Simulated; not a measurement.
# Cu4Bi8S16K4, r2SCAN: a self-consistent calculation at fixed positions

Program: an electronic-structure code (development build), plane waves with its own PAW datasets. The cell is a crystal's, with a point defect. It was generated, and needn't be a real material.

## Input

Lengths are in Å, energies in eV and positions fractional. Keys for the starting density, mixing and convergence are left out.

```yaml
crystal:
  lattice:
    - [8.043288, -0.008277, -0.055517]
    - [2.017897, -6.509858, 0.033191]
    - [4.119925, 0.093345, -14.274139]
  atoms:
    - { symbol: Cu, position: [0.345508, 0.732454, 0.517852] }
    - { symbol: Cu, position: [0.806176, 0.720014, 0.540388] }
    - { symbol: Bi, position: [0.43787, 0.287549, 0.018384] }
    - { symbol: Cu, position: [0.932441, 0.341026, 0.020983] }
    - { symbol: Bi, position: [0.290007, 0.243056, 0.816365] }
    - { symbol: Cu, position: [0.803089, 0.212821, 0.811792] }
    - { symbol: Bi, position: [0.117774, 0.780538, 0.31173] }
    - { symbol: Bi, position: [0.642915, 0.750096, 0.324043] }
    - { symbol: S, position: [0.449952, 0.522517, 0.352776] }
    - { symbol: S, position: [0.947511, 0.509206, 0.374909] }
    - { symbol: S, position: [0.442777, 0.532612, 0.858091] }
    - { symbol: S, position: [0.974395, 0.530539, 0.86568] }
    - { symbol: S, position: [0.304568, 0.477964, 0.64015] }
    - { symbol: S, position: [0.821958, 0.46928, 0.623011] }
    - { symbol: S, position: [0.297299, 0.553301, 0.138447] }
    - { symbol: S, position: [0.814508, 0.50928, 0.1328] }
    - { symbol: Bi, position: [0.507815, 0.655774, 0.699101] }
    - { symbol: Bi, position: [0.950431, 0.733872, 0.72465] }
    - { symbol: Bi, position: [0.080449, 0.283909, 0.203867] }
    - { symbol: Bi, position: [0.569775, 0.30669, 0.207246] }
    - { symbol: S, position: [0.114853, 0.947363, 0.784415] }
    - { symbol: S, position: [0.63805, 0.979262, 0.781128] }
    - { symbol: S, position: [0.386716, 0.033608, 0.280493] }
    - { symbol: S, position: [0.864226, 0.017526, 0.268398] }
    - { symbol: K, position: [0.070776, 0.755273, 0.006393] }
    - { symbol: K, position: [0.579507, 0.762575, 0.980968] }
    - { symbol: K, position: [0.193246, 0.220376, 0.498925] }
    - { symbol: K, position: [0.695333, 0.238842, 0.489564] }
    - { symbol: S, position: [0.210353, 0.151654, 0.987961] }
    - { symbol: S, position: [0.739219, 0.156132, 0.005592] }
    - { symbol: S, position: [0.052923, 0.851043, 0.521612] }
    - { symbol: S, position: [0.518337, 0.871394, 0.509705] }
kpoints:
  mp_grid: { grid: [3, 3, 2], shift: [0.0, 0.5, 0.0] }
magnetization:
  spin_polarized: false
scf:
  occupations: { method: fermi_dirac }
  lower_state_search: "off"
hamiltonian:
  pseudopotentials: { kind: paw }
  xc: r2scan
basis:
  ecutwfc: 500
```

## Result

- Free energy: -146486.3555 eV per cell, -4577.6986 eV per atom (its zero depends on the PAW datasets)
- Energy extrapolated to zero smearing: -146486.2895 eV per cell
- Valence electrons: 328
- k-points at the start of the run: 10
- Spin: not polarised

Electrons near each atom are the smooth valence density's integral over a sphere (radii in Å: Cu 1.40, Bi 1.40, S 1.32, K 1.40). The spheres may overlap, only waves up to 11 Å⁻¹ are summed, and the values aren't ionic charges.

| Atom | Electrons |
|---|---|
| Cu 1 | 19.21 |
| Cu 2 | 18.90 |
| Bi 3 | 13.14 |
| Cu 4 | 19.28 |
| Bi 5 | 12.69 |
| Cu 6 | 18.08 |
| Bi 7 | 12.78 |
| Bi 8 | 12.81 |
| S 9 | 5.50 |
| S 10 | 5.33 |
| S 11 | 5.43 |
| S 12 | 5.47 |
| S 13 | 5.35 |
| S 14 | 5.63 |
| S 15 | 5.47 |
| S 16 | 5.76 |
| Bi 17 | 12.86 |
| Bi 18 | 12.81 |
| Bi 19 | 12.66 |
| Bi 20 | 12.78 |
| S 21 | 5.32 |
| S 22 | 5.39 |
| S 23 | 5.36 |
| S 24 | 5.44 |
| K 25 | 7.88 |
| K 26 | 7.86 |
| K 27 | 7.87 |
| K 28 | 7.84 |
| S 29 | 5.63 |
| S 30 | 5.52 |
| S 31 | 5.37 |
| S 32 | 5.83 |

Long-wave Fourier components of the smooth valence density, as its integral over the cell times exp(-iG·r), in electrons:

| h k l | d, Å | Re | Im |
|---|---|---|---|
| 0 0 1 | 14.244 | -1.49 | 8.57 |
| 1 0 1 | 7.447 | 4.18 | 2.38 |
| 1 0 0 | 7.383 | 5.93 | 13.3 |
| 0 0 2 | 7.122 | 6.55 | 3.68 |
| 0 1 0 | 6.507 | -31.0 | 5.45 |
| 1 0 2 | 6.022 | -0.10 | -4.76 |
| 0 1 -1 | 5.951 | 1.61 | -78.1 |
| 1 0 -1 | 5.921 | 22.3 | -0.86 |
| 0 1 1 | 5.888 | -15.0 | -73.7 |
| 1 1 1 | 5.783 | -4.60 | 7.12 |
| 1 1 0 | 5.782 | 3.07 | -9.22 |
| 1 1 2 | 5.016 | -16.3 | -14.3 |
| 1 1 -1 | 5.013 | 2.85 | 0.99 |
| 0 1 -2 | 4.838 | -13.0 | -12.9 |

This state isn't known to be the ground state.
